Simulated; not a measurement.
# N3Cs, r2SCANh: a self-consistent calculation at fixed positions

Program: an electronic-structure code (development build), plane waves with its own PAW datasets. The cell is a crystal's, with a point defect. It was generated, and needn't be a real material.

## Input

Lengths are in Å, energies in eV and positions fractional. Keys for the starting density, mixing and convergence are left out.

```yaml
crystal:
  lattice:
    - [-0.003875, -2.300387, 3.682506]
    - [1.401586, -1.755452, -3.659435]
    - [6.40134, 0.014744, 0.002321]
  atoms:
    - { symbol: "N", position: [0.557606, 0.137071, 0.305171] }
    - { symbol: "N", position: [0.382219, 0.746819, 0.761591] }
    - { symbol: Cs, position: [0.998873, 0.984707, 0.991489] }
    - { symbol: "N", position: [0.490572, 0.022691, 0.490259] }
kpoints:
  mp_grid: { grid: [3, 4, 2], shift: [0, 0, 0] }
magnetization:
  spin_polarized: false
scf:
  occupations: { method: cold, width: 0.2434 }
hamiltonian:
  pseudopotentials: { kind: paw }
  xc: r2scanh
basis:
  ecutwfc: 500
```

## Result

The hybrid ran on the mesh above. Its free energy and density were then corrected to a 5×5×3 mesh, by adding the change that an r2SCAN run showed between the two meshes.

- Free energy: -6836.9288 eV per cell, -1709.2322 eV per atom (its zero depends on the PAW datasets)
- Valence electrons: 24
- k-points at the start of the run: 14
- Spin: not polarised

Electrons near each atom are the smooth valence density's integral over a sphere (radii in Å: N 1.02, Cs 1.40). The spheres may overlap, only waves up to 11 Å⁻¹ are summed, and the values aren't ionic charges.

| Atom | Electrons |
|---|---|
| N 1 | 5.66 |
| N 2 | 4.53 |
| Cs 3 | 6.73 |
| N 4 | 5.64 |

Long-wave Fourier components of the smooth valence density, as its integral over the cell times exp(-iG·r), in electrons:

| h k l | d, Å | Re | Im |
|---|---|---|---|
| 0 0 1 | 5.931 | 1.02 | 0.63 |
| 1 -1 0 | 3.670 | -5.27 | -0.06 |
| 1 0 0 | 3.668 | -5.81 | -1.39 |
| 0 1 1 | 3.617 | -6.82 | -0.28 |
| 1 -1 -1 | 3.449 | 12.6 | 0.15 |
| 1 0 1 | 3.443 | 12.0 | 0.52 |
| 0 1 0 | 3.431 | 9.53 | 0.88 |
| 0 0 2 | 2.966 | -0.06 | 3.13 |
| 1 0 -1 | 2.874 | 3.28 | -1.07 |
| 1 -1 1 | 2.872 | 2.42 | 1.82 |
| 0 1 2 | 2.831 | 5.09 | 0.51 |
| 0 1 -1 | 2.579 | 3.93 | 3.53 |
| 1 -1 -2 | 2.575 | 2.60 | 0.30 |
| 1 0 2 | 2.571 | 3.24 | -1.22 |

This state isn't known to be the ground state.
